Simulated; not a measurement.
# ZrB2, r2SCAN: a self-consistent calculation at fixed positions

Program: an electronic-structure code (development build), plane waves with its own PAW datasets. The cell is strained, with displaced atoms. It was generated, and needn't be a real material.

## Input

Lengths are in Å, energies in eV and positions fractional. Keys for the starting density, mixing and convergence are left out.

```yaml
crystal:
  lattice:
    - [1.610212, 2.807541, -0.030984]
    - [-1.626891, 2.81717, 0.021111]
    - [-0.05806, -0.006353, 3.636458]
  atoms:
    - { symbol: Zr, position: [0.015207, 0.0107, 0.017271] }
    - { symbol: B, position: [0.326321, 0.335418, 0.523147] }
    - { symbol: B, position: [0.667832, 0.612459, 0.489604] }
kpoints:
  mp_grid: { grid: [6, 6, 5], shift: [0.5, 0.5, 0.5] }
magnetization:
  spin_polarized: false
scf:
  occupations: { method: fermi_dirac }
  lower_state_search: "off"
hamiltonian:
  pseudopotentials: { kind: paw }
  xc: r2scan
basis:
  ecutwfc: 500
```

## Result

- Free energy: -4510.9106 eV per cell, -1503.6369 eV per atom (its zero depends on the PAW datasets)
- Energy extrapolated to zero smearing: -4510.9055 eV per cell
- Valence electrons: 18
- k-points at the start of the run: 90
- Spin: not polarised

Electrons near each atom are the smooth valence density's integral over a sphere (radii in Å: Zr 1.40, B 1.15). The spheres may overlap, only waves up to 11 Å⁻¹ are summed, and the values aren't ionic charges.

| Atom | Electrons |
|---|---|
| Zr 1 | 10.20 |
| B 2 | 3.10 |
| B 3 | 3.11 |

Long-wave Fourier components of the smooth valence density, as its integral over the cell times exp(-iG·r), in electrons:

| h k l | d, Å | Re | Im |
|---|---|---|---|
| 0 0 1 | 3.635 | 3.67 | -0.66 |
| 1 1 0 | 2.812 | 4.45 | -1.07 |
| 0 1 0 | 2.812 | 3.78 | -0.65 |
| 1 0 0 | 2.797 | 4.14 | -0.54 |
| 0 1 1 | 2.253 | 5.01 | -0.54 |
| 1 0 -1 | 2.249 | 4.47 | 0.08 |
| 1 1 -1 | 2.228 | 4.48 | -0.05 |
| 1 1 1 | 2.220 | 3.99 | -0.95 |
| 0 1 -1 | 2.197 | 4.51 | 0.32 |
| 1 0 1 | 2.186 | 4.40 | -0.76 |
| 0 0 2 | 1.817 | 3.04 | -0.58 |
| 1 2 0 | 1.627 | 1.99 | -0.33 |
| 2 1 0 | 1.618 | 1.93 | -0.43 |
| 1 -1 0 | 1.618 | 2.05 | -0.09 |

This state isn't known to be the ground state.
